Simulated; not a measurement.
# Al2W2O8, a composed functional: a self-consistent calculation at fixed positions

Program: an electronic-structure code (development build), plane waves with its own PAW datasets. The cell is a slab in vacuum. It was generated, and needn't be a real material.

## Input

Lengths are in Å, energies in eV and positions fractional. Keys for the starting density, mixing and convergence are left out.

```yaml
crystal:
  lattice:
    - [5.438958, 0.0, 0.0]
    - [2.312152, -4.904381, 0.0]
    - [0.0, 0.0, 15.723775]
  atoms:
    - { symbol: Al, position: [0.262051, 0.298234, 0.114384] }
    - { symbol: Al, position: [0.741243, 0.779628, 0.109024] }
    - { symbol: W, position: [0.192978, 0.888661, 0.265309], spin: 1.0 }
    - { symbol: W, position: [0.732684, 0.312874, 0.259463], spin: 1.0 }
    - { symbol: O, position: [0.891309, 0.448293, 0.171955] }
    - { symbol: O, position: [0.642976, 0.069282, 0.047966] }
    - { symbol: O, position: [0.105812, 0.611146, 0.061875] }
    - { symbol: O, position: [0.40582, 0.958159, 0.176903] }
    - { symbol: O, position: [0.119941, 0.112504, 0.026915] }
    - { symbol: O, position: [0.848179, 0.955497, 0.190068] }
    - { symbol: O, position: [0.381874, 0.446156, 0.20711] }
    - { symbol: O, position: [0.57218, 0.61985, 0.030422] }
kpoints:
  mp_grid: { grid: [4, 4, 1], shift: [0.0, 0.0, 0.0] }
magnetization:
  spin_polarized: true
scf:
  occupations: { method: fermi_dirac }
hamiltonian:
  pseudopotentials: { kind: paw }
  xc: { exchange: { slater: 0.31, pbe: 0.69 }, correlation: pbesol }
basis:
  ecutwfc: 420
```

## Result

- Free energy: -26129.3361 eV per cell, -2177.4447 eV per atom (its zero depends on the PAW datasets)
- Energy extrapolated to zero smearing: -26129.2276 eV per cell
- Valence electrons: 82
- k-points at the start of the run: 10
- Spin: collinear
- Total spin moment of the cell: about -3.0 μB

Electrons near each atom are the smooth valence density's integral over a sphere (radii in Å: Al 1.40, W 1.40, O 0.95). The spheres may overlap, only waves up to 11 Å⁻¹ are summed, and the values aren't ionic charges. The spin moments are the program's own, from other spheres that don't overlap.

| Atom | Electrons | Spin moment, μB |
|---|---|---|
| Al 1 | 3.47 | 0.01 |
| Al 2 | 4.19 | 0.00 |
| W 3 | 12.31 | 0.23 |
| W 4 | 12.63 | 0.08 |
| O 5 | 5.71 | -0.01 |
| O 6 | 5.51 | -0.53 |
| O 7 | 5.59 | -0.41 |
| O 8 | 5.71 | -0.03 |
| O 9 | 5.17 | -1.31 |
| O 10 | 5.66 | -0.01 |
| O 11 | 5.70 | 0.02 |
| O 12 | 5.21 | -1.22 |

Long-wave Fourier components of the smooth valence density, as its integral over the cell times exp(-iG·r), in electrons:

| h k l | d, Å | Re | Im |
|---|---|---|---|
| 0 0 1 | 15.724 | 34.4 | -58.4 |
| 0 0 2 | 7.862 | -19.8 | -28.2 |
| 0 0 3 | 5.241 | -1.52 | 11.3 |
| 1 0 0 | 4.920 | 1.37 | 1.32 |
| 0 1 0 | 4.904 | 4.99 | -2.19 |
| 1 0 1 | 4.695 | 0.74 | -0.73 |
| 1 0 -1 | 4.695 | -1.75 | 2.53 |
| 0 1 1 | 4.682 | -2.02 | -2.54 |
| 0 1 -1 | 4.682 | 3.63 | 4.88 |
| 1 1 0 | 4.586 | 14.2 | -5.66 |
| 1 1 1 | 4.403 | -8.57 | -14.3 |
| 1 1 -1 | 4.403 | -0.51 | 15.1 |
| 1 0 2 | 4.170 | 0.37 | -0.66 |
| 1 0 -2 | 4.170 | -3.23 | -0.95 |

This state isn't known to be the ground state.
